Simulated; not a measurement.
# DyF6VBa2, a composed functional: a self-consistent calculation at fixed positions

Program: an electronic-structure code (development build), plane waves with its own PAW datasets. The cell is a known structure type with other elements put in, then strained and with its atoms displaced. It was generated, and needn't be a real material.

## Input

Lengths are in Å, energies in eV and positions fractional. Keys for the starting density, mixing and convergence are left out.

```yaml
crystal:
  lattice:
    - [0.015565, 4.351984, 4.330351]
    - [4.413194, -0.038549, 4.384465]
    - [4.422524, 4.415428, -0.047879]
  atoms:
    - { symbol: Dy, position: [0.500988, 0.485457, 0.493074] }
    - { symbol: F, position: [0.740445, 0.271668, 0.250203] }
    - { symbol: F, position: [0.256798, 0.735086, 0.246718] }
    - { symbol: F, position: [0.255891, 0.776173, 0.716979] }
    - { symbol: F, position: [0.766052, 0.212688, 0.754826] }
    - { symbol: F, position: [0.269732, 0.25387, 0.748886] }
    - { symbol: F, position: [0.748981, 0.749106, 0.274676] }
    - { symbol: V, position: [0.989997, 0.025067, 0.992186] }
    - { symbol: Ba, position: [0.24403, 0.268254, 0.262774] }
    - { symbol: Ba, position: [0.778373, 0.741776, 0.723286] }
kpoints:
  mp_grid: { grid: [4, 4, 4], shift: [0.0, 0.5, 0.0] }
magnetization:
  spin_polarized: false
scf:
  occupations: { method: fermi_dirac, width: 0.0154 }
  lower_state_search: "off"
hamiltonian:
  pseudopotentials: { kind: paw }
  xc: { exchange: { b88: 0.21, pbe: 0.79 }, correlation: vwn5 }
basis:
  ecutwfc: 420
```

## Result

- Free energy: -30579.4076 eV per cell, -3057.9408 eV per atom (its zero depends on the PAW datasets)
- Energy extrapolated to zero smearing: -30579.3925 eV per cell
- Valence electrons: 95
- k-points at the start of the run: 32
- Spin: not polarised

Electrons near each atom are the smooth valence density's integral over a sphere (radii in Å: Dy 1.40, F 0.96, V 1.40, Ba 1.40). The spheres may overlap, only waves up to 11 Å⁻¹ are summed, and the values aren't ionic charges.

| Atom | Electrons |
|---|---|
| Dy 1 | 18.50 |
| F 2 | 6.79 |
| F 3 | 6.75 |
| F 4 | 6.73 |
| F 5 | 6.75 |
| F 6 | 6.78 |
| F 7 | 6.74 |
| V 8 | 12.08 |
| Ba 9 | 7.39 |
| Ba 10 | 7.40 |

Long-wave Fourier components of the smooth valence density, as its integral over the cell times exp(-iG·r), in electrons:

| h k l | d, Å | Re | Im |
|---|---|---|---|
| 0 0 1 | 5.125 | -9.36 | -0.30 |
| 0 1 0 | 5.111 | -5.95 | -3.09 |
| 1 1 1 | 5.051 | -4.95 | -2.69 |
| 1 0 0 | 5.027 | -5.35 | 0.73 |
| 0 1 1 | 4.410 | 27.2 | 2.37 |
| 1 0 1 | 4.402 | 27.1 | 2.82 |
| 1 1 0 | 4.380 | 27.1 | 1.78 |
| 0 1 -1 | 3.142 | 17.8 | -7.18 |
| 1 1 2 | 3.124 | 17.7 | -1.92 |
| 1 2 1 | 3.110 | 17.2 | 7.03 |
| 1 -1 0 | 3.107 | 17.9 | 0.61 |
| 1 0 -1 | 3.106 | 18.0 | -1.25 |
| 2 1 1 | 3.070 | 17.8 | 2.60 |
| 1 0 2 | 2.675 | -6.75 | 0.25 |

A later search on this cell and these settings reached a state 1.1 meV per atom lower, so the state above isn't the ground state.
